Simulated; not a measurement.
# Pd4As4Se4S, PBEsol: a self-consistent calculation at fixed positions

Program: an electronic-structure code (development build), plane waves with its own PAW datasets. The cell is a crystal's, with a point defect. It was generated, and needn't be a real material.

## Input

Lengths are in Å, energies in eV and positions fractional. Keys for the starting density, mixing and convergence are left out.

```yaml
crystal:
  lattice:
    - [6.144466, 0.032197, 0.006185]
    - [0.032197, 6.164214, -0.039533]
    - [0.006185, -0.039533, 6.081938]
  atoms:
    - { symbol: Pd, position: [0.987103, 0.998807, 0.021109] }
    - { symbol: Pd, position: [0.504713, 0.997179, 0.490769] }
    - { symbol: Pd, position: [0.475551, 0.489919, 0.006186] }
    - { symbol: Pd, position: [0.007283, 0.484348, 0.516794] }
    - { symbol: As, position: [0.609212, 0.617269, 0.620329] }
    - { symbol: As, position: [0.899604, 0.377137, 0.121629] }
    - { symbol: As, position: [0.123589, 0.888368, 0.389105] }
    - { symbol: As, position: [0.391451, 0.108529, 0.877514] }
    - { symbol: Se, position: [0.373136, 0.373108, 0.378026] }
    - { symbol: Se, position: [0.118286, 0.609143, 0.885254] }
    - { symbol: Se, position: [0.879122, 0.124105, 0.621556] }
    - { symbol: Se, position: [0.628281, 0.881077, 0.124118] }
    - { symbol: S, position: [0.798054, 0.681214, 0.881915] }
kpoints:
  mp_grid: { grid: [3, 3, 3], shift: [0.5, 0.0, 0.5] }
magnetization:
  spin_polarized: false
scf:
  occupations: { method: fermi_dirac }
  lower_state_search: "off"
hamiltonian:
  pseudopotentials: { kind: paw }
  xc: pbesol
basis:
  ecutwfc: 420
```

## Result

- Free energy: -69458.4474 eV per cell, -5342.9575 eV per atom (its zero depends on the PAW datasets)
- Energy extrapolated to zero smearing: -69458.3501 eV per cell
- Valence electrons: 202
- k-points at the start of the run: 14
- Spin: not polarised

Electrons near each atom are the smooth valence density's integral over a sphere (radii in Å: Pd 1.40, As 1.40, Se 1.40, S 1.32). The spheres may overlap, only waves up to 11 Å⁻¹ are summed, and the values aren't ionic charges.

| Atom | Electrons |
|---|---|
| Pd 1 | 17.61 |
| Pd 2 | 17.51 |
| Pd 3 | 17.56 |
| Pd 4 | 17.51 |
| As 5 | 14.48 |
| As 6 | 14.09 |
| As 7 | 13.98 |
| As 8 | 13.95 |
| Se 9 | 15.13 |
| Se 10 | 15.62 |
| Se 11 | 15.08 |
| Se 12 | 15.41 |
| S 13 | 6.42 |

Long-wave Fourier components of the smooth valence density, as its integral over the cell times exp(-iG·r), in electrons:

| h k l | d, Å | Re | Im |
|---|---|---|---|
| 0 1 0 | 6.164 | -1.20 | 0.49 |
| 1 0 0 | 6.144 | 2.15 | 1.98 |
| 0 0 1 | 6.082 | 2.98 | 1.26 |
| 1 1 0 | 4.374 | -6.68 | 4.89 |
| 0 1 -1 | 4.357 | 0.35 | 10.3 |
| 1 -1 0 | 4.329 | 2.02 | 7.66 |
| 1 0 1 | 4.327 | -1.17 | 4.82 |
| 1 0 -1 | 4.318 | 5.07 | 0.79 |
| 0 1 1 | 4.301 | -5.08 | 0.30 |
| 1 1 -1 | 3.564 | 11.1 | 7.50 |
| 1 -1 1 | 3.544 | 19.5 | -4.25 |
| 1 1 1 | 3.538 | 13.5 | 4.20 |
| 1 -1 -1 | 3.509 | 14.9 | 3.87 |
| 0 2 0 | 3.082 | 53.3 | 2.66 |

This state isn't known to be the ground state.
